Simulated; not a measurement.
# N8Ge6, a composed functional: a self-consistent calculation at fixed positions

Program: an electronic-structure code (development build), plane waves with its own PAW datasets. The cell is a slab in vacuum. It was generated, and needn't be a real material.

## Input

Lengths are in Å, energies in eV and positions fractional. Keys for the starting density, mixing and convergence are left out.

```yaml
crystal:
  lattice:
    - [6.042356, 0.0, 0.0]
    - [-1.994162, 5.597395, 0.0]
    - [0.0, 0.0, 16.951316]
  atoms:
    - { symbol: "N", position: [0.403139, 0.356557, 0.216659] }
    - { symbol: "N", position: [0.541977, 0.581328, 0.054407] }
    - { symbol: "N", position: [0.631716, 0.12422, 0.040821] }
    - { symbol: "N", position: [0.877488, 0.27501, 0.195633] }
    - { symbol: "N", position: [0.047527, 0.597667, 0.043852] }
    - { symbol: "N", position: [0.126293, 0.115434, 0.068969] }
    - { symbol: "N", position: [0.855024, 0.769235, 0.193253] }
    - { symbol: "N", position: [0.385446, 0.837775, 0.171731] }
    - { symbol: Ge, position: [0.41444, 0.294664, 0.021208] }
    - { symbol: Ge, position: [0.919028, 0.274431, 0.094383] }
    - { symbol: Ge, position: [0.545265, 0.135396, 0.231661] }
    - { symbol: Ge, position: [0.553672, 0.636284, 0.158166] }
    - { symbol: Ge, position: [0.108674, 0.8477, 0.128157] }
    - { symbol: Ge, position: [0.11588, 0.310878, 0.264885] }
kpoints:
  mp_grid: { grid: [3, 3, 1], shift: [0.0, 0.0, 0.0] }
magnetization:
  spin_polarized: false
scf:
  occupations: { method: fermi_dirac, width: 0.1161 }
  lower_state_search: "off"
hamiltonian:
  pseudopotentials: { kind: paw }
  xc: { exchange: { slater: 0.37, rpw86: 0.63 }, correlation: pbe }
basis:
  ecutwfc: 420
```

## Result

- Free energy: -28667.3020 eV per cell, -2047.6644 eV per atom (its zero depends on the PAW datasets)
- Energy extrapolated to zero smearing: -28667.1218 eV per cell
- Valence electrons: 124
- k-points at the start of the run: 5
- Spin: not polarised

Electrons near each atom are the smooth valence density's integral over a sphere (radii in Å: N 1.02, Ge 1.40). The spheres may overlap, only waves up to 11 Å⁻¹ are summed, and the values aren't ionic charges.

| Atom | Electrons |
|---|---|
| N 1 | 5.07 |
| N 2 | 4.95 |
| N 3 | 4.65 |
| N 4 | 5.10 |
| N 5 | 4.51 |
| N 6 | 5.01 |
| N 7 | 4.86 |
| N 8 | 4.97 |
| Ge 9 | 13.82 |
| Ge 10 | 14.22 |
| Ge 11 | 13.42 |
| Ge 12 | 14.39 |
| Ge 13 | 14.06 |
| Ge 14 | 13.38 |

Long-wave Fourier components of the smooth valence density, as its integral over the cell times exp(-iG·r), in electrons:

| h k l | d, Å | Re | Im |
|---|---|---|---|
| 0 0 1 | 16.951 | 67.9 | -83.1 |
| 0 0 2 | 8.476 | -13.1 | -64.8 |
| 1 0 0 | 5.692 | -5.28 | -7.33 |
| 0 0 3 | 5.650 | -18.1 | -9.55 |
| 0 1 0 | 5.597 | -4.34 | -25.8 |
| 1 0 1 | 5.396 | -7.37 | -1.15 |
| 1 0 -1 | 5.396 | -0.20 | -3.96 |
| 0 1 1 | 5.315 | -17.7 | -8.69 |
| 0 1 -1 | 5.315 | 10.7 | -9.97 |
| 1 -1 0 | 4.896 | 5.17 | 0.23 |
| 1 0 2 | 4.725 | 2.88 | -2.30 |
| 1 0 -2 | 4.725 | -1.23 | 0.44 |
| 1 -1 1 | 4.704 | 9.99 | -7.76 |
| 1 -1 -1 | 4.704 | -0.78 | -5.79 |

This state isn't known to be the ground state.
